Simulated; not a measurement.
# F6CuCs2, r2SCAN +U: a self-consistent calculation at fixed positions

Program: an electronic-structure code (development build), plane waves with its own PAW datasets. The cell is a known structure type with other elements put in, at an estimated volume. It was generated, and needn't be a real material.

## Input

Lengths are in Å, energies in eV and positions fractional. Keys for the starting density, mixing and convergence are left out.

```yaml
crystal:
  lattice:
    - [0.0, 4.594874, 4.594874]
    - [4.594874, 0.0, 4.594874]
    - [4.594874, 4.594874, 0.0]
  atoms:
    - { symbol: F, position: [0.808, 0.192, 0.192] }
    - { symbol: F, position: [0.192, 0.808, 0.192] }
    - { symbol: F, position: [0.192, 0.808, 0.808] }
    - { symbol: F, position: [0.808, 0.192, 0.808] }
    - { symbol: F, position: [0.192, 0.192, 0.808] }
    - { symbol: F, position: [0.808, 0.808, 0.192] }
    - { symbol: Cu, position: [0.0, 0.0, 0.0] }
    - { symbol: Cs, position: [0.25, 0.25, 0.25] }
    - { symbol: Cs, position: [0.75, 0.75, 0.75] }
kpoints:
  mp_grid: { grid: [4, 4, 4], shift: [0.0, 0.0, 0.0] }
magnetization:
  spin_polarized: true
  magnetic_field: 2.22
scf:
  occupations: { method: fermi_dirac }
hamiltonian:
  pseudopotentials: { kind: paw }
  xc: r2scan
  hubbard: { projectors: atomic, sites: [{ species: Cu, l: d, u_eff: 1.68 }] }
basis:
  ecutwfc: 500
```

## Result

- Free energy: -22863.2894 eV per cell, -2540.3655 eV per atom (its zero depends on the PAW datasets)
- Energy extrapolated to zero smearing: -22863.2214 eV per cell
- Valence electrons: 79
- k-points at the start of the run: 8
- Spin: collinear
- Total spin moment of the cell: about 1.0 μB

Electrons near each atom are the smooth valence density's integral over a sphere (radii in Å: F 0.96, Cu 1.40, Cs 1.40). The spheres may overlap, only waves up to 11 Å⁻¹ are summed, and the values aren't ionic charges. The spin moments are the program's own, from other spheres that don't overlap.

| Atom | Electrons | Spin moment, μB |
|---|---|---|
| F 1 | 6.72 | 0.06 |
| F 2 | 6.72 | 0.06 |
| F 3 | 6.72 | 0.06 |
| F 4 | 6.72 | 0.06 |
| F 5 | 6.72 | 0.06 |
| F 6 | 6.72 | 0.06 |
| Cu 7 | 21.35 | 0.64 |
| Cs 8 | 6.68 | 0.00 |
| Cs 9 | 6.68 | 0.00 |

Eigenvalues of the Hubbard occupation matrices (spin up; spin down):

- Cu 7 3d: 0.88 0.88 0.99 0.99 0.99; 0.64 0.64 0.99 0.99 0.99

Long-wave Fourier components of the smooth valence density, as its integral over the cell times exp(-iG·r), in electrons:

| h k l | d, Å | Re | Im |
|---|---|---|---|
| 0 0 1 | 5.306 | 30.9 | 0.00 |
| 0 1 0 | 5.306 | 30.9 | 0.00 |
| 1 0 0 | 5.306 | 30.9 | 0.00 |
| 1 1 1 | 5.306 | 30.9 | 0.00 |
| 0 1 1 | 4.595 | 21.6 | 0.00 |
| 1 0 1 | 4.595 | 21.6 | 0.00 |
| 1 1 0 | 4.595 | 21.6 | 0.00 |
| 0 1 -1 | 3.249 | 15.9 | 0.00 |
| 1 0 -1 | 3.249 | 15.9 | 0.00 |
| 1 1 2 | 3.249 | 15.9 | 0.00 |
| 1 2 1 | 3.249 | 15.9 | 0.00 |
| 1 -1 0 | 3.249 | 15.9 | 0.00 |
| 2 1 1 | 3.249 | 15.9 | 0.00 |
| 0 1 2 | 2.771 | 11.8 | 0.00 |

This state isn't known to be the ground state.
